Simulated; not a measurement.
# I2Li2O4H8, PBE: a self-consistent calculation at fixed positions

Program: an electronic-structure code (development build), plane waves with its own PAW datasets. The cell is a slab in vacuum. It was generated, and needn't be a real material.

## Input

Lengths are in Å, energies in eV and positions fractional. Keys for the starting density, mixing and convergence are left out.

```yaml
crystal:
  lattice:
    - [6.729678, 0.0, 0.0]
    - [-1.078614, 5.217305, 0.0]
    - [0.0, 0.0, 22.24683325]
  atoms:
    - { symbol: I, position: [0.02836, 0.395884, 0.47758534] }
    - { symbol: I, position: [0.445063, 0.981062, 0.55160501] }
    - { symbol: Li, position: [0.035655, 0.628281, 0.61194833] }
    - { symbol: Li, position: [0.443559, 0.770315, 0.41101804] }
    - { symbol: O, position: [0.271377, 0.011854, 0.38873789] }
    - { symbol: O, position: [0.665237, 0.021148, 0.38207685] }
    - { symbol: O, position: [0.911863, 0.897691, 0.58973771] }
    - { symbol: O, position: [0.556303, 0.488107, 0.43735756] }
    - { symbol: H, position: [0.712831, 0.300143, 0.61431823] }
    - { symbol: H, position: [0.752894, 0.078239, 0.41755325] }
    - { symbol: H, position: [0.200454, 0.123017, 0.41190623] }
    - { symbol: H, position: [0.262704, 0.261026, 0.61792315] }
    - { symbol: H, position: [0.767429, 0.853344, 0.59431609] }
    - { symbol: H, position: [0.696549, 0.520048, 0.43601409] }
    - { symbol: H, position: [0.932832, 0.946018, 0.54977896] }
    - { symbol: H, position: [0.533724, 0.424017, 0.48358416] }
kpoints:
  mp_grid: { grid: [3, 4, 1], shift: [0.0, 0.0, 0.0] }
magnetization:
  spin_polarized: false
scf:
  occupations: { method: cold, width: 0.0371 }
  lower_state_search: "off"
hamiltonian:
  pseudopotentials: { kind: paw }
  xc: pbe
efield:
  axis: 3
  dipole_correction: true
basis:
  ecutwfc: 420
```

## Result

- Free energy: -17826.7334 eV per cell, -1114.1708 eV per atom (its zero depends on the PAW datasets)
- Energy extrapolated to zero smearing: -17826.7319 eV per cell
- Valence electrons: 72
- k-points at the start of the run: 7
- Spin: not polarised

Electrons near each atom are the smooth valence density's integral over a sphere (radii in Å: I 1.40, Li 1.40, O 0.95, H 0.66). The spheres may overlap, only waves up to 11 Å⁻¹ are summed, and the values aren't ionic charges.

| Atom | Electrons |
|---|---|
| I 1 | 15.05 |
| I 2 | 14.92 |
| Li 3 | 2.73 |
| Li 4 | 3.41 |
| O 5 | 5.59 |
| O 6 | 5.58 |
| O 7 | 6.06 |
| O 8 | 5.93 |
| H 9 | 0.48 |
| H 10 | 1.00 |
| H 11 | 1.03 |
| H 12 | 0.46 |
| H 13 | 1.08 |
| H 14 | 1.17 |
| H 15 | 1.15 |
| H 16 | 0.80 |

Long-wave Fourier components of the smooth valence density, as its integral over the cell times exp(-iG·r), in electrons:

| h k l | d, Å | Re | Im |
|---|---|---|---|
| 0 0 1 | 22.247 | -63.6 | -3.11 |
| 0 0 2 | 11.123 | 42.2 | 4.27 |
| 0 0 3 | 7.416 | -16.4 | -2.79 |
| 1 0 0 | 6.590 | -3.71 | -2.77 |
| 1 0 1 | 6.319 | 2.40 | 6.45 |
| 1 0 -1 | 6.319 | 2.93 | -0.52 |
| 1 0 2 | 5.670 | 0.36 | -7.59 |
| 1 0 -2 | 5.670 | -0.20 | 0.78 |
| 0 0 4 | 5.562 | -4.29 | -0.31 |
| 0 1 0 | 5.217 | 12.1 | -3.36 |
| 0 1 1 | 5.080 | -12.4 | 5.69 |
| 0 1 -1 | 5.080 | -4.65 | 1.74 |
| 1 0 3 | 4.926 | -3.45 | 4.57 |
| 1 0 -3 | 4.926 | -3.77 | 2.96 |

This state isn't known to be the ground state.
